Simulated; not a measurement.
# CuO6TeBa2, r2SCAN +U: a self-consistent calculation at fixed positions

Program: an electronic-structure code (development build), plane waves with its own PAW datasets. The cell is strained, with displaced atoms. It was generated, and needn't be a real material.

## Input

Lengths are in Å, energies in eV and positions fractional. Keys for the starting density, mixing and convergence are left out.

```yaml
crystal:
  lattice:
    - [-0.02624, 5.851484, -0.052135]
    - [5.443377, -0.02624, 0.054468]
    - [2.666465, 2.952922, -4.365967]
  atoms:
    - { symbol: Cu, position: [0.033696, 0.041372, 0.97987] }
    - { symbol: O, position: [0.251834, 0.277315, 0.996408] }
    - { symbol: O, position: [0.263636, 0.76899, 0.015747] }
    - { symbol: O, position: [0.752589, 0.774994, 0.978985] }
    - { symbol: O, position: [0.732188, 0.237361, 0.0306] }
    - { symbol: Te, position: [0.523493, 0.518875, 0.951785] }
    - { symbol: O, position: [0.304201, 0.274218, 0.43195] }
    - { symbol: O, position: [0.707352, 0.727482, 0.577645] }
    - { symbol: Ba, position: [0.758818, 0.236635, 0.49476] }
    - { symbol: Ba, position: [0.255875, 0.727885, 0.505488] }
kpoints:
  mp_grid: { grid: [4, 4, 4], shift: [0.0, 0.0, 0.0] }
magnetization:
  spin_polarized: true
scf:
  occupations: { method: cold, width: 0.1281 }
hamiltonian:
  pseudopotentials: { kind: paw }
  xc: r2scan
  hubbard:
    projectors: all-electron-ortho-atomic
    sites: [{ species: Cu, l: d, u_eff: 6.21 }]
basis:
  ecutwfc: 500
```

## Result

- Free energy: -28967.2860 eV per cell, -2896.7286 eV per atom (its zero depends on the PAW datasets)
- Energy extrapolated to zero smearing: -28967.2860 eV per cell
- Valence electrons: 91
- k-points at the start of the run: 36
- Spin: collinear
- Total spin moment of the cell: about 1.0 μB

Electrons near each atom are the smooth valence density's integral over a sphere (radii in Å: Cu 1.40, O 0.95, Te 1.40, Ba 1.40). The spheres may overlap, only waves up to 11 Å⁻¹ are summed, and the values aren't ionic charges. The spin moments are the program's own, from other spheres that don't overlap.

| Atom | Electrons | Spin moment, μB |
|---|---|---|
| Cu 1 | 18.61 | 0.74 |
| O 2 | 5.84 | 0.04 |
| O 3 | 5.71 | 0.05 |
| O 4 | 5.69 | 0.04 |
| O 5 | 5.72 | 0.05 |
| Te 6 | 15.62 | 0.00 |
| O 7 | 5.65 | 0.06 |
| O 8 | 6.03 | 0.01 |
| Ba 9 | 7.40 | 0.00 |
| Ba 10 | 7.39 | 0.00 |

Eigenvalues of the Hubbard occupation matrices (spin up; spin down):

- Cu 1 3d: 0.99 0.99 1.00 1.00 1.00; 0.28 0.99 1.00 1.00 1.00

Long-wave Fourier components of the smooth valence density, as its integral over the cell times exp(-iG·r), in electrons:

| h k l | d, Å | Re | Im |
|---|---|---|---|
| 1 0 1 | 4.901 | 2.00 | -3.02 |
| 1 0 0 | 4.821 | -0.02 | -1.67 |
| 0 1 0 | 4.660 | 3.14 | -2.86 |
| 0 1 1 | 4.579 | 1.12 | -4.10 |
| 0 0 1 | 4.366 | 27.5 | 5.07 |
| 1 -1 0 | 4.003 | 26.8 | 2.99 |
| 1 1 1 | 3.967 | 25.8 | -6.91 |
| 1 -1 1 | 2.990 | 20.6 | 7.49 |
| 1 1 0 | 2.939 | 19.7 | -6.55 |
| 1 1 2 | 2.933 | 20.4 | -1.31 |
| 2 0 1 | 2.925 | 20.1 | -5.02 |
| 1 -1 -1 | 2.912 | 21.7 | -5.98 |
| 0 2 1 | 2.721 | 18.5 | -0.20 |
| 1 0 2 | 2.625 | 9.71 | -3.61 |

This state isn't known to be the ground state.
